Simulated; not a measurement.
# Te4V2Cr, a composed functional: a self-consistent calculation at fixed positions

Program: an electronic-structure code (development build), plane waves with its own PAW datasets. The cell is a crystal's, with a point defect. It was generated, and needn't be a real material.

## Input

Lengths are in Å, energies in eV and positions fractional. Keys for the starting density, mixing and convergence are left out.

```yaml
crystal:
  lattice:
    - [-0.007005, 3.671664, 0.001797]
    - [6.930639, -1.849124, 0.007594]
    - [2.975957, -0.008606, -5.857173]
  atoms:
    - { symbol: Te, position: [0.113725, 0.220114, 0.530117] }
    - { symbol: Te, position: [0.882906, 0.79953, 0.432071] }
    - { symbol: V, position: [0.998064, 0.005359, 0.98035] }
    - { symbol: Te, position: [0.658054, 0.303676, 0.026317] }
    - { symbol: Te, position: [0.341782, 0.708648, 0.966669] }
    - { symbol: V, position: [0.225839, 0.496494, 0.711398] }
    - { symbol: Cr, position: [0.763462, 0.506178, 0.30095] }
kpoints:
  mp_grid: { grid: [5, 3, 3], shift: [0.5, 0.0, 0.0] }
magnetization:
  spin_polarized: false
scf:
  occupations: { method: fermi_dirac, width: 0.041 }
  lower_state_search: "off"
hamiltonian:
  pseudopotentials: { kind: paw }
  xc: { exchange: rpbe, correlation: none }
basis:
  ecutwfc: 420
```

## Result

- Free energy: -36777.5927 eV per cell, -5253.9418 eV per atom (its zero depends on the PAW datasets)
- Energy extrapolated to zero smearing: -36777.5607 eV per cell
- Valence electrons: 104
- k-points at the start of the run: 23
- Spin: not polarised

Electrons near each atom are the smooth valence density's integral over a sphere (radii in Å: Te 1.40, V 1.40, Cr 1.40). The spheres may overlap, only waves up to 11 Å⁻¹ are summed, and the values aren't ionic charges.

| Atom | Electrons |
|---|---|
| Te 1 | 14.30 |
| Te 2 | 14.29 |
| V 3 | 12.09 |
| Te 4 | 14.31 |
| Te 5 | 14.29 |
| V 6 | 12.25 |
| Cr 7 | 13.50 |

Long-wave Fourier components of the smooth valence density, as its integral over the cell times exp(-iG·r), in electrons:

| h k l | d, Å | Re | Im |
|---|---|---|---|
| 0 1 0 | 6.179 | -13.9 | -0.25 |
| 0 0 1 | 5.861 | 5.54 | -1.83 |
| 0 1 1 | 5.740 | 7.56 | 1.99 |
| 0 1 -1 | 3.530 | 0.55 | -0.17 |
| 1 -1 0 | 3.522 | 11.5 | 0.00 |
| 1 0 0 | 3.517 | 15.9 | 1.43 |
| 0 2 1 | 3.451 | 8.38 | 0.56 |
| 0 1 2 | 3.284 | 4.39 | -1.43 |
| 1 -1 -1 | 3.208 | 4.99 | 1.42 |
| 1 0 1 | 3.201 | 8.17 | -0.80 |
| 0 2 0 | 3.090 | -6.20 | 2.43 |
| 0 0 2 | 2.930 | 24.9 | 8.04 |
| 0 2 2 | 2.870 | -33.9 | 1.71 |
| 1 -1 1 | 2.860 | -38.9 | -2.41 |

This state isn't known to be the ground state.
